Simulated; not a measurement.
# Os2LuSi2, r2SCAN: a self-consistent calculation at fixed positions

Program: an electronic-structure code (development build), plane waves with its own PAW datasets. The cell is strained, with displaced atoms. It was generated, and needn't be a real material.

## Input

Lengths are in Å, energies in eV and positions fractional. Keys for the starting density, mixing and convergence are left out.

```yaml
crystal:
  lattice:
    - [0.041509, 4.149567, 0.11622]
    - [4.115701, 0.041509, -0.015065]
    - [2.096109, 1.960502, -4.968312]
  atoms:
    - { symbol: Os, position: [0.752186, 0.264848, 0.486239] }
    - { symbol: Os, position: [0.240129, 0.759153, 0.507861] }
    - { symbol: Lu, position: [0.995891, 0.968852, 0.010079] }
    - { symbol: Si, position: [0.39215, 0.363497, 0.252984] }
    - { symbol: Si, position: [0.632756, 0.636475, 0.745203] }
kpoints:
  mp_grid: { grid: [5, 5, 4], shift: [0.0, 0.5, 0.5] }
magnetization:
  spin_polarized: false
scf:
  occupations: { method: fermi_dirac, width: 0.0563 }
  lower_state_search: "off"
hamiltonian:
  pseudopotentials: { kind: paw }
  xc: r2scan
basis:
  ecutwfc: 500
```

## Result

- Free energy: -38820.2952 eV per cell, -7764.0590 eV per atom (its zero depends on the PAW datasets)
- Energy extrapolated to zero smearing: -38820.2772 eV per cell
- Valence electrons: 65
- k-points at the start of the run: 50
- Spin: not polarised

Electrons near each atom are the smooth valence density's integral over a sphere (radii in Å: Os 1.40, Lu 1.40, Si 1.40). The spheres may overlap, only waves up to 11 Å⁻¹ are summed, and the values aren't ionic charges.

| Atom | Electrons |
|---|---|
| Os 1 | 15.16 |
| Os 2 | 15.13 |
| Lu 3 | 22.75 |
| Si 4 | 4.12 |
| Si 5 | 4.01 |

Long-wave Fourier components of the smooth valence density, as its integral over the cell times exp(-iG·r), in electrons:

| h k l | d, Å | Re | Im |
|---|---|---|---|
| 0 0 1 | 5.013 | -4.81 | -1.84 |
| 1 0 0 | 3.907 | 17.6 | 0.75 |
| 0 1 1 | 3.817 | 15.3 | 2.63 |
| 0 1 0 | 3.796 | 16.1 | 3.81 |
| 1 0 1 | 3.758 | 17.5 | -0.52 |
| 1 1 1 | 2.950 | 0.89 | 3.12 |
| 1 -1 0 | 2.891 | 0.98 | -4.81 |
| 1 0 -1 | 2.674 | 15.3 | 1.32 |
| 0 1 2 | 2.604 | 18.4 | 1.02 |
| 0 1 -1 | 2.584 | 17.4 | 3.87 |
| 1 1 0 | 2.581 | 30.4 | 2.64 |
| 1 -1 -1 | 2.553 | 30.4 | -0.41 |
| 1 0 2 | 2.534 | 14.7 | -1.71 |
| 0 0 2 | 2.506 | 28.3 | -1.39 |

This state isn't known to be the ground state.
